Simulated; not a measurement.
# Au2SnU, r2SCAN0: a self-consistent calculation at fixed positions

Program: an electronic-structure code (development build), plane waves with its own PAW datasets. The cell matches entry 1510466 of the Crystallography Open Database, at 1.026 times its volume per atom.

## Input

Lengths are in Å, energies in eV and positions fractional. Keys for the starting density, mixing and convergence are left out.

```yaml
crystal:
  lattice:
    - [0.0, 3.511763, 3.511763]
    - [3.511763, 0.0, 3.511763]
    - [3.511763, 3.511763, 0.0]
  atoms:
    - { symbol: Au, position: [0.25, 0.25, 0.25] }
    - { symbol: Au, position: [0.75, 0.75, 0.75] }
    - { symbol: Sn, position: [0.0, 0.0, 0.0] }
    - { symbol: U, position: [0.5, 0.5, 0.5] }
kpoints:
  mp_grid: { grid: [3, 3, 3], shift: [0, 0, 0] }
magnetization:
  spin_polarized: false
scf:
  occupations: { method: fermi_dirac }
hamiltonian:
  pseudopotentials: { kind: paw }
  xc: r2scan0
basis:
  ecutwfc: 500
```

## Result

The hybrid ran on the mesh above. Its free energy and density were then corrected to a 5×5×5 mesh, by adding the change that an r2SCAN run showed between the two meshes.

- Free energy: -46453.6876 eV per cell, -11613.4219 eV per atom (its zero depends on the PAW datasets)
- Valence electrons: 66
- Spin: not polarised

Electrons near each atom are the smooth valence density's integral over a sphere (radii in Å: Au 1.40, Sn 1.40, U 1.40). The spheres may overlap, only waves up to 11 Å⁻¹ are summed, and the values aren't ionic charges.

| Atom | Electrons |
|---|---|
| Au 1 | 18.01 |
| Au 2 | 18.01 |
| Sn 3 | 12.20 |
| U 4 | 10.74 |

Long-wave Fourier components of the smooth valence density, as the integral over the cell of the density times exp(-iG·r), in electrons:

| h k l | d, Å | Re | Im |
|---|---|---|---|
| 0 0 1 | 4.055 | 2.09 | 0.00 |
| 0 1 0 | 4.055 | 2.12 | 0.00 |
| 1 0 0 | 4.055 | 2.12 | 0.00 |
| 1 1 1 | 4.055 | 2.12 | 0.00 |
| 0 1 1 | 3.512 | -10.6 | 0.00 |
| 1 0 1 | 3.512 | -10.6 | 0.00 |
| 1 1 0 | 3.512 | -10.6 | 0.00 |
| 0 1 -1 | 2.483 | 29.7 | 0.00 |
| 1 0 -1 | 2.483 | 29.7 | 0.00 |
| 1 1 2 | 2.483 | 29.7 | 0.00 |
| 1 2 1 | 2.483 | 29.8 | 0.00 |
| 1 -1 0 | 2.483 | 29.8 | 0.00 |
| 2 1 1 | 2.483 | 29.8 | 0.00 |
| 0 1 2 | 2.118 | 3.12 | 0.00 |

This state isn't known to be the ground state.
